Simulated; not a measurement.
# YCl6LiCs2, BLYP: a self-consistent calculation at fixed positions

Program: an electronic-structure code (development build), plane waves with its own PAW datasets. The cell is strained, with displaced atoms. It was generated, and needn't be a real material.

## Input

Lengths are in Å, energies in eV and positions fractional. Keys for the starting density, mixing and convergence are left out.

```yaml
crystal:
  lattice:
    - [0.014252, 5.251433, 5.218097]
    - [5.163441, 0.013741, 5.218608]
    - [5.083802, 5.172304, 0.093381]
  atoms:
    - { symbol: "Y", position: [0.998086, 0.991125, 0.045838] }
    - { symbol: Cl, position: [0.745729, 0.274012, 0.244723] }
    - { symbol: Cl, position: [0.233509, 0.73655, 0.250098] }
    - { symbol: Cl, position: [0.274174, 0.738986, 0.752772] }
    - { symbol: Cl, position: [0.751105, 0.231195, 0.747309] }
    - { symbol: Cl, position: [0.234242, 0.256301, 0.752621] }
    - { symbol: Cl, position: [0.764313, 0.711514, 0.261353] }
    - { symbol: Li, position: [0.477206, 0.49411, 0.512013] }
    - { symbol: Cs, position: [0.2361, 0.282464, 0.212503] }
    - { symbol: Cs, position: [0.742864, 0.754375, 0.765067] }
kpoints:
  mp_grid: { grid: [3, 3, 3], shift: [0.0, 0.5, 0.5] }
magnetization:
  spin_polarized: false
scf:
  occupations: { method: gaussian, width: 0.2183 }
  lower_state_search: "off"
hamiltonian:
  pseudopotentials: { kind: paw }
  xc: blyp
basis:
  ecutwfc: 420
```

## Result

- Free energy: -21973.3879 eV per cell, -2197.3388 eV per atom (its zero depends on the PAW datasets)
- Energy extrapolated to zero smearing: -21973.3879 eV per cell
- Valence electrons: 74
- k-points at the start of the run: 14
- Spin: not polarised

Electrons near each atom are the smooth valence density's integral over a sphere (radii in Å: Y 1.40, Cl 1.28, Li 1.40, Cs 1.40). The spheres may overlap, only waves up to 11 Å⁻¹ are summed, and the values aren't ionic charges.

| Atom | Electrons |
|---|---|
| Y 1 | 8.98 |
| Cl 2 | 6.30 |
| Cl 3 | 6.36 |
| Cl 4 | 6.25 |
| Cl 5 | 6.24 |
| Cl 6 | 6.27 |
| Cl 7 | 6.26 |
| Li 8 | 2.62 |
| Cs 9 | 6.70 |
| Cs 10 | 6.69 |

Long-wave Fourier components of the smooth valence density, as its integral over the cell times exp(-iG·r), in electrons:

| h k l | d, Å | Re | Im |
|---|---|---|---|
| 1 1 1 | 6.009 | 4.88 | -1.90 |
| 0 1 0 | 5.989 | 2.23 | 0.39 |
| 1 0 0 | 5.986 | 7.19 | -0.07 |
| 0 0 1 | 5.866 | 7.76 | -1.89 |
| 1 0 1 | 5.204 | 9.59 | -5.37 |
| 1 1 0 | 5.170 | 9.55 | 0.86 |
| 0 1 1 | 5.115 | 9.39 | 0.84 |
| 2 1 1 | 3.701 | 7.61 | -4.02 |
| 1 -1 0 | 3.672 | 7.40 | 1.24 |
| 1 2 1 | 3.670 | 7.56 | 0.51 |
| 0 1 -1 | 3.635 | 6.97 | -1.63 |
| 1 1 2 | 3.625 | 6.64 | -2.88 |
| 1 0 -1 | 3.603 | 7.18 | 2.83 |
| 2 0 1 | 3.153 | 1.46 | -2.11 |

This state isn't known to be the ground state.
